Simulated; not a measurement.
# MnBa2TeO6, PBE +U: a self-consistent calculation at fixed positions

Program: an electronic-structure code (development build), plane waves with its own PAW datasets. The cell is strained, with displaced atoms. It was generated, and needn't be a real material.

## Input

Lengths are in Å, energies in eV and positions fractional. Keys for the starting density, mixing and convergence are left out.

```yaml
crystal:
  lattice:
    - [3.078838, 1.679354, 4.843996]
    - [-2.949579, 1.575864, 4.801416]
    - [-0.024995, -3.423926, 4.882369]
  atoms:
    - { symbol: Mn, position: [0.988868, 0.003205, 0.00341], spin: 4.5 }
    - { symbol: Ba, position: [0.266663, 0.262762, 0.229251] }
    - { symbol: Ba, position: [0.748038, 0.754784, 0.765099] }
    - { symbol: Te, position: [0.481687, 0.491763, 0.476368] }
    - { symbol: O, position: [0.745157, 0.739979, 0.258222] }
    - { symbol: O, position: [0.262989, 0.713801, 0.737322] }
    - { symbol: O, position: [0.722345, 0.266422, 0.748858] }
    - { symbol: O, position: [0.734975, 0.285955, 0.244265] }
    - { symbol: O, position: [0.291662, 0.239339, 0.737071] }
    - { symbol: O, position: [0.308185, 0.710173, 0.248019] }
kpoints:
  mp_grid: { grid: [4, 4, 4], shift: [0.0, 0.5, 0.5] }
magnetization:
  spin_polarized: true
scf:
  occupations: { method: gaussian, width: 0.0164 }
  lower_state_search: "off"
hamiltonian:
  pseudopotentials: { kind: paw }
  xc: pbe
  hubbard:
    projectors: all-electron-ortho-atomic
    sites: [{ species: Mn, l: d, u_eff: 3.18 }]
basis:
  ecutwfc: 420
```

## Result

- Free energy: -26184.8470 eV per cell, -2618.4847 eV per atom (its zero depends on the PAW datasets)
- Energy extrapolated to zero smearing: -26184.8470 eV per cell
- Valence electrons: 87
- k-points at the start of the run: 32
- Spin: collinear
- Total spin moment of the cell: about 5.0 μB

Electrons near each atom are the smooth valence density's integral over a sphere (radii in Å: Mn 1.40, Ba 1.40, Te 1.40, O 0.95). The spheres may overlap, only waves up to 11 Å⁻¹ are summed, and the values aren't ionic charges. The spin moments are the program's own, from other spheres that don't overlap.

| Atom | Electrons | Spin moment, μB |
|---|---|---|
| Mn 1 | 13.94 | 4.10 |
| Ba 2 | 7.38 | 0.00 |
| Ba 3 | 7.38 | 0.00 |
| Te 4 | 15.61 | 0.01 |
| O 5 | 5.65 | 0.04 |
| O 6 | 5.64 | 0.03 |
| O 7 | 5.61 | 0.04 |
| O 8 | 5.76 | 0.03 |
| O 9 | 5.79 | 0.02 |
| O 10 | 5.92 | 0.02 |

Eigenvalues of the Hubbard occupation matrices (spin up; spin down):

- Mn 1 3d: 0.97 0.98 1.00 1.00 1.00; 0.03 0.04 0.04 0.07 0.09

Long-wave Fourier components of the smooth valence density, as the integral over the cell of the density times exp(-iG·r), in electrons:

| h k l | d, Å | Re | Im |
|---|---|---|---|
| 1 0 0 | 4.943 | -5.98 | 0.10 |
| 1 1 1 | 4.841 | -3.10 | -3.25 |
| 0 0 1 | 4.804 | 0.88 | -1.97 |
| 0 1 0 | 4.772 | -4.37 | -0.99 |
| 0 1 1 | 4.256 | 22.9 | 3.32 |
| 1 0 1 | 4.220 | 22.9 | 4.40 |
| 1 1 0 | 4.100 | 22.8 | 3.94 |
| 1 -1 0 | 3.013 | 18.4 | 1.31 |
| 2 1 1 | 2.988 | 17.1 | 6.87 |
| 1 0 -1 | 2.983 | 16.9 | 0.91 |
| 1 1 2 | 2.982 | 16.2 | 2.43 |
| 1 2 1 | 2.923 | 16.7 | 2.14 |
| 0 1 -1 | 2.895 | 16.3 | -2.82 |
| 1 -1 -1 | 2.586 | -0.42 | 2.47 |

This state isn't known to be the ground state.
